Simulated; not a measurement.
# DyAg2, PBE: a self-consistent calculation at fixed positions

Program: an electronic-structure code (development build), plane waves with its own PAW datasets. The cell is a known structure type with other elements put in, then strained and with its atoms displaced. It was generated, and needn't be a real material.

## Input

Lengths are in Å, energies in eV and positions fractional. Keys for the starting density, mixing and convergence are left out.

```yaml
crystal:
  lattice:
    - [2.370236, 3.904238, 0.05675]
    - [-2.340765, 3.887222, 0.062806]
    - [-0.004199, 0.047863, 3.272308]
  atoms:
    - { symbol: Dy, position: [0.005617, 0.990772, 0.927684] }
    - { symbol: Ag, position: [0.35486, 0.340788, 0.49572] }
    - { symbol: Ag, position: [0.687201, 0.679305, 0.535033] }
kpoints:
  mp_grid: { grid: [5, 5, 6], shift: [0.5, 0.5, 0.0] }
magnetization:
  spin_polarized: false
scf:
  occupations: { method: fermi_dirac }
  lower_state_search: "off"
hamiltonian:
  pseudopotentials: { kind: paw }
  xc: pbe
basis:
  ecutwfc: 420
```

## Result

- Free energy: -25783.3632 eV per cell, -8594.4544 eV per atom (its zero depends on the PAW datasets)
- Energy extrapolated to zero smearing: -25782.9778 eV per cell
- Valence electrons: 58
- k-points at the start of the run: 76
- Spin: not polarised

Electrons near each atom are the smooth valence density's integral over a sphere (radii in Å: Dy 1.40, Ag 1.40). The spheres may overlap, only waves up to 11 Å⁻¹ are summed, and the values aren't ionic charges.

| Atom | Electrons |
|---|---|
| Dy 1 | 17.99 |
| Ag 2 | 18.26 |
| Ag 3 | 18.27 |

Long-wave Fourier components of the smooth valence density, as its integral over the cell times exp(-iG·r), in electrons:

| h k l | d, Å | Re | Im |
|---|---|---|---|
| 1 0 0 | 4.044 | 0.13 | 1.46 |
| 0 1 0 | 4.018 | 0.51 | 1.79 |
| 1 1 0 | 3.894 | 0.00 | 3.28 |
| 0 0 1 | 3.271 | -14.4 | 8.49 |
| 1 0 1 | 2.560 | 18.7 | 2.61 |
| 0 1 1 | 2.559 | 17.9 | 4.19 |
| 1 1 1 | 2.543 | 22.8 | 1.24 |
| 1 0 -1 | 2.527 | 23.0 | -5.69 |
| 0 1 -1 | 2.515 | 23.0 | -3.85 |
| 1 1 -1 | 2.469 | 18.4 | -5.41 |
| 1 -1 0 | 2.355 | 30.6 | -2.37 |
| 2 1 0 | 2.281 | 28.6 | -6.43 |
| 1 2 0 | 2.267 | 28.7 | -4.16 |
| 2 0 0 | 2.022 | 0.71 | 1.58 |

This state isn't known to be the ground state.
